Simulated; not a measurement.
# S8Na4As4, PBE: a self-consistent calculation at fixed positions

Program: an electronic-structure code (development build), plane waves with its own PAW datasets. The cell is strained, with displaced atoms. It was generated, and needn't be a real material.

## Input

Lengths are in Å, energies in eV and positions fractional. Keys for the starting density, mixing and convergence are left out.

```yaml
crystal:
  lattice:
    - [4.154017, -0.09591, 4.068318]
    - [-0.173723, 11.76973, -0.08756]
    - [-3.806543, 0.025224, 4.14333]
  atoms:
    - { symbol: S, position: [0.604504, 0.11816, 0.207018] }
    - { symbol: S, position: [0.395712, 0.624626, 0.275416] }
    - { symbol: S, position: [0.393243, 0.859219, 0.78282] }
    - { symbol: S, position: [0.570305, 0.372603, 0.728351] }
    - { symbol: Na, position: [0.524706, 0.129246, 0.757972] }
    - { symbol: Na, position: [0.495804, 0.635263, 0.749223] }
    - { symbol: Na, position: [0.459612, 0.88355, 0.242908] }
    - { symbol: Na, position: [0.523938, 0.387, 0.230638] }
    - { symbol: S, position: [0.002706, 0.155785, 0.617188] }
    - { symbol: S, position: [0.982891, 0.666718, 0.88835] }
    - { symbol: S, position: [0.990161, 0.837074, 0.384362] }
    - { symbol: S, position: [0.000974, 0.336193, 0.123527] }
    - { symbol: As, position: [0.961878, 0.131279, 0.239979] }
    - { symbol: As, position: [0.061049, 0.641689, 0.281523] }
    - { symbol: As, position: [0.0404, 0.872783, 0.769228] }
    - { symbol: As, position: [0.938872, 0.355718, 0.712543] }
kpoints:
  mp_grid: { grid: [3, 2, 3], shift: [0.5, 0.0, 0.5] }
magnetization:
  spin_polarized: false
scf:
  occupations: { method: fermi_dirac }
  lower_state_search: "off"
hamiltonian:
  pseudopotentials: { kind: paw }
  xc: pbe
basis:
  ecutwfc: 420
```

## Result

- Free energy: -32594.8133 eV per cell, -2037.1758 eV per atom (its zero depends on the PAW datasets)
- Energy extrapolated to zero smearing: -32594.8119 eV per cell
- Valence electrons: 144
- k-points at the start of the run: 10
- Spin: not polarised

Electrons near each atom are the smooth valence density's integral over a sphere (radii in Å: S 1.32, Na 1.40, As 1.40). The spheres may overlap, only waves up to 11 Å⁻¹ are summed, and the values aren't ionic charges.

| Atom | Electrons |
|---|---|
| S 1 | 5.49 |
| S 2 | 5.65 |
| S 3 | 5.53 |
| S 4 | 5.40 |
| Na 5 | 8.27 |
| Na 6 | 8.26 |
| Na 7 | 8.27 |
| Na 8 | 8.24 |
| S 9 | 5.41 |
| S 10 | 5.31 |
| S 11 | 5.37 |
| S 12 | 5.27 |
| As 13 | 14.28 |
| As 14 | 14.41 |
| As 15 | 14.23 |
| As 16 | 14.03 |

Long-wave Fourier components of the smooth valence density, as the integral over the cell of the density times exp(-iG·r), in electrons:

| h k l | d, Å | Re | Im |
|---|---|---|---|
| 0 1 0 | 11.765 | 2.16 | 0.66 |
| 0 2 0 | 5.882 | -16.2 | -0.31 |
| 1 0 0 | 5.809 | 21.3 | -0.17 |
| 0 0 1 | 5.623 | -0.66 | -0.30 |
| 1 -1 0 | 5.277 | -18.9 | -0.35 |
| 1 1 0 | 5.143 | 24.9 | -1.11 |
| 0 1 1 | 5.093 | 1.10 | 0.76 |
| 0 1 -1 | 5.054 | -0.47 | -0.49 |
| 1 -2 0 | 4.202 | -13.0 | 0.33 |
| 1 0 1 | 4.107 | -8.64 | -0.90 |
| 0 2 1 | 4.085 | -21.4 | -3.03 |
| 1 2 0 | 4.068 | -13.2 | -0.24 |
| 0 2 -1 | 4.045 | 22.8 | 4.93 |
| 1 0 -1 | 3.977 | -0.65 | 1.41 |

This state isn't known to be the ground state.
